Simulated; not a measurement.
# O5SiMg, r2SCAN: a self-consistent calculation at fixed positions

Program: an electronic-structure code (development build), plane waves with its own PAW datasets. The system is an isolated atom, molecule or cluster in a periodic box.

## Input

Lengths are in Å, energies in eV and positions fractional. Keys for the starting density, mixing and convergence are left out.

```yaml
crystal:
  lattice:
    - [12.026432, 0.0, 0.0]
    - [0.0, 12.026432, 0.0]
    - [0.0, 0.0, 12.026432]
  atoms:
    - { symbol: O, position: [0.5, 0.5, 0.5] }
    - { symbol: Si, position: [0.517395269, 0.626519203, 0.529576607] }
    - { symbol: O, position: [0.534465796, 0.638408684, 0.65881031] }
    - { symbol: O, position: [0.410871665, 0.695547666, 0.49619169] }
    - { symbol: O, position: [0.62456167, 0.670796967, 0.469200348] }
    - { symbol: Mg, position: [0.378085608, 0.406071341, 0.527210647] }
    - { symbol: O, position: [0.343445286, 0.417371625, 0.680070209] }
kpoints:
  mp_grid: { grid: [1, 1, 1], shift: [0.0, 0.0, 0.0] }
magnetization:
  spin_polarized: false
scf:
  occupations: { method: gaussian, width: 0.0104 }
  lower_state_search: "off"
hamiltonian:
  pseudopotentials: { kind: paw }
  xc: r2scan
basis:
  ecutwfc: 500
```

## Result

- Free energy: -5396.8943 eV per cell, -770.9849 eV per atom (its zero depends on the PAW datasets)
- Energy extrapolated to zero smearing: -5396.8889 eV per cell
- Valence electrons: 44
- k-points at the start of the run: 1
- Spin: not polarised

Electrons near each atom are the smooth valence density's integral over a sphere (radii in Å: O 0.95, Si 1.40, Mg 1.40). The spheres may overlap, only waves up to 11 Å⁻¹ are summed, and the values aren't ionic charges.

| Atom | Electrons |
|---|---|
| O 1 | 5.80 |
| Si 2 | 8.26 |
| O 3 | 5.55 |
| O 4 | 5.58 |
| O 5 | 5.57 |
| Mg 6 | 9.33 |
| O 7 | 5.35 |

Long-wave Fourier components of the smooth valence density, as its integral over the cell times exp(-iG·r), in electrons:

| h k l | d, Å | Re | Im |
|---|---|---|---|
| 0 0 1 | 12.026 | -36.1 | 11.6 |
| 0 1 0 | 12.026 | -30.2 | 10.1 |
| 1 0 0 | 12.026 | -34.7 | -8.59 |
| 0 1 1 | 8.504 | 24.9 | -18.4 |
| 0 1 -1 | 8.504 | 23.8 | -0.24 |
| 1 0 1 | 8.504 | 34.2 | -2.59 |
| 1 0 -1 | 8.504 | 23.6 | 14.7 |
| 1 1 0 | 8.504 | 16.1 | -2.45 |
| 1 -1 0 | 8.504 | 31.5 | 17.3 |
| 1 1 1 | 6.944 | -17.5 | 6.74 |
| 1 1 -1 | 6.944 | -10.8 | -0.15 |
| 1 -1 1 | 6.944 | -30.7 | -3.97 |
| 1 -1 -1 | 6.944 | -19.7 | -23.1 |
| 0 0 2 | 6.013 | 20.9 | -11.0 |

This state isn't known to be the ground state.
